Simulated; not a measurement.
# F6Cs2Zr, a composed functional: a self-consistent calculation at fixed positions

Program: an electronic-structure code (development build), plane waves with its own PAW datasets. The cell is a known structure type with other elements put in, then strained and with its atoms displaced. It was generated, and needn't be a real material.

## Input

Lengths are in Å, energies in eV and positions fractional. Keys for the starting density, mixing and convergence are left out.

```yaml
crystal:
  lattice:
    - [6.201919, 0.054596, 0.060367]
    - [-3.053678, 5.470349, -0.110155]
    - [0.047235, -0.072255, 4.96049]
  atoms:
    - { symbol: F, position: [0.161233, 0.849046, 0.223242] }
    - { symbol: F, position: [0.129992, 0.304227, 0.237872] }
    - { symbol: F, position: [0.667382, 0.832965, 0.17325] }
    - { symbol: F, position: [0.811516, 0.143458, 0.745483] }
    - { symbol: F, position: [0.347969, 0.17952, 0.766374] }
    - { symbol: F, position: [0.861188, 0.675731, 0.825462] }
    - { symbol: Cs, position: [0.329681, 0.661913, 0.683964] }
    - { symbol: Cs, position: [0.658733, 0.339906, 0.289363] }
    - { symbol: Zr, position: [0.012046, 0.997858, 0.991286] }
kpoints:
  mp_grid: { grid: [4, 4, 4], shift: [0.5, 0.0, 0.0] }
magnetization:
  spin_polarized: false
scf:
  occupations: { method: fermi_dirac }
  lower_state_search: "off"
hamiltonian:
  pseudopotentials: { kind: paw }
  xc: { exchange: r2scan, correlation: pbe }
basis:
  ecutwfc: 500
```

## Result

- Free energy: -20438.9497 eV per cell, -2270.9944 eV per atom (its zero depends on the PAW datasets)
- Energy extrapolated to zero smearing: -20438.9497 eV per cell
- Valence electrons: 72
- k-points at the start of the run: 32
- Spin: not polarised

Electrons near each atom are the smooth valence density's integral over a sphere (radii in Å: F 0.96, Cs 1.40, Zr 1.40). The spheres may overlap, only waves up to 11 Å⁻¹ are summed, and the values aren't ionic charges.

| Atom | Electrons |
|---|---|
| F 1 | 6.77 |
| F 2 | 6.76 |
| F 3 | 6.76 |
| F 4 | 6.72 |
| F 5 | 6.74 |
| F 6 | 6.80 |
| Cs 7 | 6.71 |
| Cs 8 | 6.72 |
| Zr 9 | 10.22 |

Long-wave Fourier components of the smooth valence density, as its integral over the cell times exp(-iG·r), in electrons:

| h k l | d, Å | Re | Im |
|---|---|---|---|
| 0 1 0 | 5.495 | 11.3 | -0.31 |
| 1 0 0 | 5.442 | 10.2 | 0.27 |
| 1 -1 0 | 5.359 | 9.65 | -1.56 |
| 0 0 1 | 4.958 | 12.9 | 0.26 |
| 0 1 -1 | 3.736 | 6.87 | 4.08 |
| 1 -1 1 | 3.698 | 13.3 | -3.50 |
| 1 0 1 | 3.670 | 6.31 | 1.18 |
| 1 0 -1 | 3.660 | 11.9 | 4.42 |
| 0 1 1 | 3.629 | 11.6 | 4.75 |
| 1 -1 -1 | 3.584 | 8.21 | -1.49 |
| 1 1 0 | 3.179 | 1.82 | 1.08 |
| 1 -2 0 | 3.130 | 1.37 | 0.73 |
| 2 -1 0 | 3.100 | 0.58 | -1.58 |
| 0 2 0 | 2.748 | -13.1 | -0.43 |

This state isn't known to be the ground state.
